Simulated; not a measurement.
# Bi2Hf2F8, r2SCAN: a self-consistent calculation at fixed positions

Program: an electronic-structure code (development build), plane waves with its own PAW datasets. The cell is a known structure type with other elements put in, then strained and with its atoms displaced. It was generated, and needn't be a real material.

## Input

Lengths are in Å, energies in eV and positions fractional. Keys for the starting density, mixing and convergence are left out.

```yaml
crystal:
  lattice:
    - [-0.019351, 5.515467, -0.041704]
    - [5.429919, -0.019351, 0.035982]
    - [2.666868, 2.792583, -5.847802]
  atoms:
    - { symbol: Bi, position: [0.993356, 0.991746, 0.99723] }
    - { symbol: Bi, position: [0.732305, 0.247592, 0.514962] }
    - { symbol: Hf, position: [0.505706, 0.501068, 0.005471] }
    - { symbol: Hf, position: [0.236642, 0.744717, 0.504808] }
    - { symbol: F, position: [0.320778, 0.397798, 0.667271] }
    - { symbol: F, position: [0.151199, 0.253974, 0.155815] }
    - { symbol: F, position: [0.013404, 0.964446, 0.66587] }
    - { symbol: F, position: [0.703575, 0.575391, 0.153678] }
    - { symbol: F, position: [0.412112, 0.844677, 0.852688] }
    - { symbol: F, position: [0.612338, 0.962467, 0.351072] }
    - { symbol: F, position: [0.728792, 0.31611, 0.838665] }
    - { symbol: F, position: [0.046603, 0.677261, 0.33529] }
kpoints:
  mp_grid: { grid: [4, 4, 3], shift: [0.0, 0.0, 0.5] }
magnetization:
  spin_polarized: false
scf:
  occupations: { method: fermi_dirac, width: 0.0185 }
  lower_state_search: "off"
hamiltonian:
  pseudopotentials: { kind: paw }
  xc: r2scan
basis:
  ecutwfc: 500
```

## Result

- Free energy: -62766.0775 eV per cell, -5230.5065 eV per atom (its zero depends on the PAW datasets)
- Energy extrapolated to zero smearing: -62766.0724 eV per cell
- Valence electrons: 138
- k-points at the start of the run: 26
- Spin: not polarised

Electrons near each atom are the smooth valence density's integral over a sphere (radii in Å: Bi 1.40, Hf 1.40, F 0.96). The spheres may overlap, only waves up to 11 Å⁻¹ are summed, and the values aren't ionic charges.

| Atom | Electrons |
|---|---|
| Bi 1 | 12.72 |
| Bi 2 | 12.74 |
| Hf 3 | 24.59 |
| Hf 4 | 24.29 |
| F 5 | 6.80 |
| F 6 | 6.78 |
| F 7 | 6.79 |
| F 8 | 6.82 |
| F 9 | 6.80 |
| F 10 | 6.78 |
| F 11 | 6.82 |
| F 12 | 6.79 |

Long-wave Fourier components of the smooth valence density, as its integral over the cell times exp(-iG·r), in electrons:

| h k l | d, Å | Re | Im |
|---|---|---|---|
| 0 0 1 | 5.844 | 1.00 | 1.63 |
| 1 0 1 | 5.017 | -10.9 | 11.2 |
| 1 0 0 | 4.959 | -9.34 | -9.19 |
| 0 1 0 | 4.949 | -11.2 | 11.8 |
| 0 1 1 | 4.900 | -8.76 | -9.26 |
| 1 -1 0 | 3.882 | 1.75 | -2.53 |
| 1 1 1 | 3.856 | 0.74 | -1.25 |
| 1 -1 1 | 3.264 | 50.7 | -2.51 |
| 1 1 2 | 3.220 | 49.2 | -1.28 |
| 1 1 0 | 3.216 | 50.6 | 1.73 |
| 1 0 2 | 3.205 | -18.4 | -15.2 |
| 1 -1 -1 | 3.204 | 50.9 | 1.49 |
| 0 1 -1 | 3.185 | -19.2 | -16.9 |
| 1 0 -1 | 3.160 | -18.5 | 17.0 |

This state isn't known to be the ground state.
